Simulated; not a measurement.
# K2Ni2Br6, r2SCAN: a self-consistent calculation at fixed positions

Program: an electronic-structure code (development build), plane waves with its own PAW datasets. The cell is a known structure type with other elements put in, at an estimated volume. It was generated, and needn't be a real material.

## Input

Lengths are in Å, energies in eV and positions fractional. Keys for the starting density, mixing and convergence are left out.

```yaml
crystal:
  lattice:
    - [7.339958, 0.0, 0.0]
    - [-3.669979, 6.356592, 0.0]
    - [0.0, 0.0, 6.126146]
  atoms:
    - { symbol: K, position: [0.3333, 0.6667, 0.75] }
    - { symbol: K, position: [0.6666, 0.3333, 0.25] }
    - { symbol: Ni, position: [0.0, 0.0, 0.0] }
    - { symbol: Ni, position: [0.0, 0.0, 0.5] }
    - { symbol: Br, position: [0.15752, 0.31504, 0.25] }
    - { symbol: Br, position: [0.84248, 0.15752, 0.75] }
    - { symbol: Br, position: [0.68496, 0.84248, 0.25] }
    - { symbol: Br, position: [0.84248, 0.68496, 0.75] }
    - { symbol: Br, position: [0.15752, 0.84248, 0.25] }
    - { symbol: Br, position: [0.31504, 0.15752, 0.75] }
kpoints:
  mp_grid: { grid: [3, 3, 3], shift: [0.0, 0.0, 0.5] }
magnetization:
  spin_polarized: false
scf:
  occupations: { method: cold, width: 0.0208 }
  lower_state_search: "off"
hamiltonian:
  pseudopotentials: { kind: paw }
  xc: r2scan
basis:
  ecutwfc: 500
```

## Result

- Free energy: -31542.2714 eV per cell, -3154.2271 eV per atom (its zero depends on the PAW datasets)
- Energy extrapolated to zero smearing: -31542.2711 eV per cell
- Valence electrons: 96
- k-points at the start of the run: 8
- Spin: not polarised

Electrons near each atom are the smooth valence density's integral over a sphere (radii in Å: K 1.40, Ni 1.38, Br 1.40). The spheres may overlap, only waves up to 11 Å⁻¹ are summed, and the values aren't ionic charges.

| Atom | Electrons |
|---|---|
| K 1 | 7.75 |
| K 2 | 7.75 |
| Ni 3 | 17.39 |
| Ni 4 | 17.39 |
| Br 5 | 6.13 |
| Br 6 | 6.13 |
| Br 7 | 6.13 |
| Br 8 | 6.13 |
| Br 9 | 6.13 |
| Br 10 | 6.13 |

Long-wave Fourier components of the smooth valence density, as its integral over the cell times exp(-iG·r), in electrons:

| h k l | d, Å | Re | Im |
|---|---|---|---|
| 0 1 0 | 6.357 | 33.9 | 0.00 |
| 1 0 0 | 6.357 | 33.9 | 0.00 |
| 1 -1 0 | 6.357 | 33.9 | 0.00 |
| 0 1 1 | 4.411 | -4.21 | 0.00 |
| 0 1 -1 | 4.411 | 4.21 | 0.00 |
| 1 0 1 | 4.411 | 4.21 | 0.00 |
| 1 0 -1 | 4.411 | -4.21 | 0.00 |
| 1 -1 1 | 4.411 | -4.21 | 0.00 |
| 1 -1 -1 | 4.411 | 4.21 | 0.00 |
| 1 1 0 | 3.670 | 33.2 | 0.00 |
| 1 -2 0 | 3.670 | 33.2 | 0.00 |
| 2 -1 0 | 3.670 | 33.2 | 0.01 |
| 0 2 0 | 3.178 | 13.1 | 0.00 |
| 2 0 0 | 3.178 | 13.1 | 0.00 |

This state isn't known to be the ground state.
